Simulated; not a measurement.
# Cu2Ti2N4, PBE: a self-consistent calculation at fixed positions

Program: an electronic-structure code (development build), plane waves with its own PAW datasets. The cell is a known structure type with other elements put in, at an estimated volume. It was generated, and needn't be a real material.

## Input

Lengths are in Å, energies in eV and positions fractional. Keys for the starting density, mixing and convergence are left out.

```yaml
crystal:
  lattice:
    - [2.798446, 0.0, 0.0]
    - [-1.399218, 2.42353, 0.0]
    - [0.0, 0.0, 10.143026]
  atoms:
    - { symbol: Cu, position: [0.0, 0.0, 0.0], spin: 1, spin_axis: [-0.49875, 0.09198, 0.86185] }
    - { symbol: Cu, position: [0.0, 0.0, 0.5], spin: 1, spin_axis: [0.09647, -0.75905, 0.64384] }
    - { symbol: Ti, position: [0.33333, 0.66667, 0.75], spin: 1, spin_axis: [0.35924, 0.17585, 0.91653] }
    - { symbol: Ti, position: [0.66666, 0.33333, 0.25], spin: 1, spin_axis: [0.43633, 0.89276, 0.1122] }
    - { symbol: "N", position: [0.33333, 0.66667, 0.1384] }
    - { symbol: "N", position: [0.66666, 0.33333, 0.6384] }
    - { symbol: "N", position: [0.33333, 0.66667, 0.3616] }
    - { symbol: "N", position: [0.66667, 0.33334, 0.8616] }
kpoints:
  mp_grid: { grid: [7, 7, 2], shift: [0.0, 0.0, 0.0] }
magnetization:
  noncollinear: true
  spin_orbit: false
scf:
  occupations: { method: fermi_dirac }
hamiltonian:
  pseudopotentials: { kind: paw }
  xc: pbe
basis:
  ecutwfc: 420
```

## Result

- Free energy: -19786.1496 eV per cell, -2473.2687 eV per atom (its zero depends on the PAW datasets)
- Energy extrapolated to zero smearing: -19786.0659 eV per cell
- Valence electrons: 82
- k-points at the start of the run: 24
- Spin: spinor wavefunctions, with every site's spin moment under 0.01 μB

Electrons near each atom are the smooth valence density's integral over a sphere (radii in Å: Cu 1.40, Ti 1.40, N 1.02). The spheres may overlap, only waves up to 11 Å⁻¹ are summed, and the values aren't ionic charges.

| Atom | Electrons |
|---|---|
| Cu 1 | 18.90 |
| Cu 2 | 18.90 |
| Ti 3 | 12.49 |
| Ti 4 | 12.49 |
| N 5 | 5.09 |
| N 6 | 5.09 |
| N 7 | 5.09 |
| N 8 | 5.09 |

Long-wave Fourier components of the smooth valence density, as its integral over the cell times exp(-iG·r), in electrons:

| h k l | d, Å | Re | Im |
|---|---|---|---|
| 0 0 2 | 5.072 | 11.6 | 0.00 |
| 0 0 4 | 2.536 | 28.1 | 0.00 |
| 1 0 0 | 2.424 | 14.3 | 0.00 |
| 1 -1 0 | 2.424 | 14.3 | 0.00 |
| 0 1 0 | 2.424 | 14.3 | 0.00 |
| 1 0 1 | 2.357 | 2.99 | 0.00 |
| 1 0 -1 | 2.357 | -2.99 | 0.00 |
| 1 -1 1 | 2.357 | -2.99 | 0.00 |
| 1 -1 -1 | 2.357 | 2.99 | 0.00 |
| 0 1 1 | 2.357 | -2.99 | 0.00 |
| 0 1 -1 | 2.357 | 2.99 | 0.00 |
| 0 1 2 | 2.187 | 30.7 | 0.00 |
| 0 1 -2 | 2.187 | 30.7 | 0.00 |
| 1 0 2 | 2.187 | 30.7 | 0.00 |

This state isn't known to be the ground state.
